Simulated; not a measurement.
# Ti4Cl8, r2SCAN +U: a self-consistent calculation at fixed positions

Program: an electronic-structure code (development build), plane waves with its own PAW datasets. The cell is a known structure type with other elements put in, at an estimated volume. It was generated, and needn't be a real material.

## Input

Lengths are in Å, energies in eV and positions fractional. Keys for the starting density, mixing and convergence are left out.

```yaml
crystal:
  lattice:
    - [6.027153, 6.682936, 0.0]
    - [0.0, 6.682936, 3.519034]
    - [6.027153, 0.0, 3.519034]
  atoms:
    - { symbol: Ti, position: [0.0, 0.0, 0.0], spin: 1.0 }
    - { symbol: Ti, position: [0.5, 0.5, 0.5], spin: -1.0 }
    - { symbol: Ti, position: [0.25, 0.25, 0.25], spin: 1.0 }
    - { symbol: Ti, position: [0.75, 0.75, 0.75], spin: -1.0 }
    - { symbol: Cl, position: [0.32, 0.042, 0.958] }
    - { symbol: Cl, position: [0.82, 0.542, 0.458] }
    - { symbol: Cl, position: [0.18, 0.458, 0.542] }
    - { symbol: Cl, position: [0.68, 0.958, 0.042] }
    - { symbol: Cl, position: [0.208, 0.93, 0.57] }
    - { symbol: Cl, position: [0.708, 0.43, 0.07] }
    - { symbol: Cl, position: [0.292, 0.57, 0.93] }
    - { symbol: Cl, position: [0.792, 0.07, 0.43] }
kpoints:
  mp_grid: { grid: [3, 3, 3], shift: [0.0, 0.0, 0.0] }
magnetization:
  spin_polarized: true
scf:
  occupations: { method: fermi_dirac, width: 0.016 }
hamiltonian:
  pseudopotentials: { kind: paw }
  xc: r2scan
  hubbard:
    projectors: all-electron-ortho-atomic
    sites: [{ species: Ti, l: d, u_eff: 4.3 }]
basis:
  ecutwfc: 500
```

## Result

- Free energy: -18699.4629 eV per cell, -1558.2886 eV per atom (its zero depends on the PAW datasets)
- Energy extrapolated to zero smearing: -18699.4629 eV per cell
- Valence electrons: 104
- k-points at the start of the run: 8
- Spin: collinear
- Total spin moment of the cell: about 0.0 μB

Electrons near each atom are the smooth valence density's integral over a sphere (radii in Å: Ti 1.40, Cl 1.28). The spheres may overlap, only waves up to 11 Å⁻¹ are summed, and the values aren't ionic charges. The spin moments are the program's own, from other spheres that don't overlap.

| Atom | Electrons | Spin moment, μB |
|---|---|---|
| Ti 1 | 10.82 | 1.52 |
| Ti 2 | 10.82 | -1.52 |
| Ti 3 | 10.82 | 1.52 |
| Ti 4 | 10.82 | -1.52 |
| Cl 5 | 6.36 | 0.00 |
| Cl 6 | 6.36 | 0.00 |
| Cl 7 | 6.36 | 0.00 |
| Cl 8 | 6.36 | 0.00 |
| Cl 9 | 6.36 | 0.00 |
| Cl 10 | 6.36 | 0.00 |
| Cl 11 | 6.36 | 0.00 |
| Cl 12 | 6.36 | 0.00 |

Long-wave Fourier components of the smooth valence density, as its integral over the cell times exp(-iG·r), in electrons:

| h k l | d, Å | Re | Im |
|---|---|---|---|
| 0 1 -1 | 4.476 | 41.3 | 0.00 |
| 2 1 1 | 4.476 | 41.3 | 0.00 |
| 2 2 0 | 3.341 | 26.5 | 0.00 |
| 1 0 -1 | 3.114 | 10.4 | 0.00 |
| 1 2 1 | 3.114 | 10.4 | 0.00 |
| 1 -1 0 | 3.039 | 24.0 | 0.00 |
| 1 1 2 | 3.039 | 24.0 | 0.00 |
| 2 0 2 | 3.014 | 2.94 | 0.00 |
| 1 2 -1 | 2.922 | -26.7 | 0.00 |
| 3 2 1 | 2.922 | 26.7 | 0.00 |
| 0 2 0 | 2.766 | 18.5 | 0.00 |
| 2 0 0 | 2.766 | -18.5 | 0.00 |
| 0 0 2 | 2.766 | 18.5 | 0.00 |
| 2 2 2 | 2.766 | -18.5 | 0.00 |

This state isn't known to be the ground state.
